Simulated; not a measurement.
# Ag2Hg4Ti2, PBE: a self-consistent calculation at fixed positions

Program: an electronic-structure code (development build), plane waves with its own PAW datasets. The cell is disordered. It was generated, and needn't be a real material.

## Input

Lengths are in Å, energies in eV and positions fractional. Keys for the starting density, mixing and convergence are left out.

```yaml
crystal:
  lattice:
    - [5.158414, -0.22392, 0.311082]
    - [0.516467, 4.678073, -0.119873]
    - [-0.062306, -0.130928, 6.155472]
  atoms:
    - { symbol: Ag, position: [0.76522, 0.718961, 0.484778] }
    - { symbol: Ag, position: [0.565322, 0.018023, 0.848218] }
    - { symbol: Hg, position: [0.061279, 0.051723, 0.921479] }
    - { symbol: Hg, position: [0.386886, 0.514585, 0.720142] }
    - { symbol: Hg, position: [0.624206, 0.16127, 0.263004] }
    - { symbol: Hg, position: [0.979396, 0.208104, 0.538367] }
    - { symbol: Ti, position: [0.839579, 0.574884, 0.038685] }
    - { symbol: Ti, position: [0.319516, 0.712175, 0.230838] }
kpoints:
  mp_grid: { grid: [4, 4, 3], shift: [0.0, 0.5, 0.0] }
magnetization:
  spin_polarized: false
scf:
  occupations: { method: fermi_dirac }
  lower_state_search: "off"
hamiltonian:
  pseudopotentials: { kind: paw }
  xc: pbe
basis:
  ecutwfc: 420
```

## Result

- Free energy: -75430.2455 eV per cell, -9428.7807 eV per atom (its zero depends on the PAW datasets)
- Energy extrapolated to zero smearing: -75430.1192 eV per cell
- Valence electrons: 142
- k-points at the start of the run: 24
- Spin: not polarised

Electrons near each atom are the smooth valence density's integral over a sphere (radii in Å: Ag 1.40, Hg 1.40, Ti 1.40). The spheres may overlap, only waves up to 11 Å⁻¹ are summed, and the values aren't ionic charges.

| Atom | Electrons |
|---|---|
| Ag 1 | 18.38 |
| Ag 2 | 18.41 |
| Hg 3 | 18.94 |
| Hg 4 | 18.73 |
| Hg 5 | 18.91 |
| Hg 6 | 18.86 |
| Ti 7 | 10.86 |
| Ti 8 | 10.69 |

Long-wave Fourier components of the smooth valence density, as its integral over the cell times exp(-iG·r), in electrons:

| h k l | d, Å | Re | Im |
|---|---|---|---|
| 0 0 1 | 6.141 | -2.07 | 11.7 |
| 1 0 0 | 5.154 | -4.80 | 18.9 |
| 0 1 0 | 4.692 | 14.0 | -5.82 |
| 1 0 1 | 4.058 | 8.66 | -10.1 |
| 1 0 -1 | 3.847 | -17.1 | -11.7 |
| 0 1 -1 | 3.824 | 10.5 | -1.19 |
| 0 1 1 | 3.640 | 17.5 | 1.30 |
| 1 1 0 | 3.592 | 5.62 | -0.49 |
| 1 -1 0 | 3.359 | 4.83 | 16.4 |
| 1 1 -1 | 3.103 | -1.47 | 3.21 |
| 1 1 1 | 3.099 | 6.77 | 2.56 |
| 0 0 2 | 3.071 | 1.67 | 11.3 |
| 1 -1 1 | 3.040 | -26.8 | 6.90 |
| 1 -1 -1 | 2.861 | 3.10 | -35.0 |

This state isn't known to be the ground state.
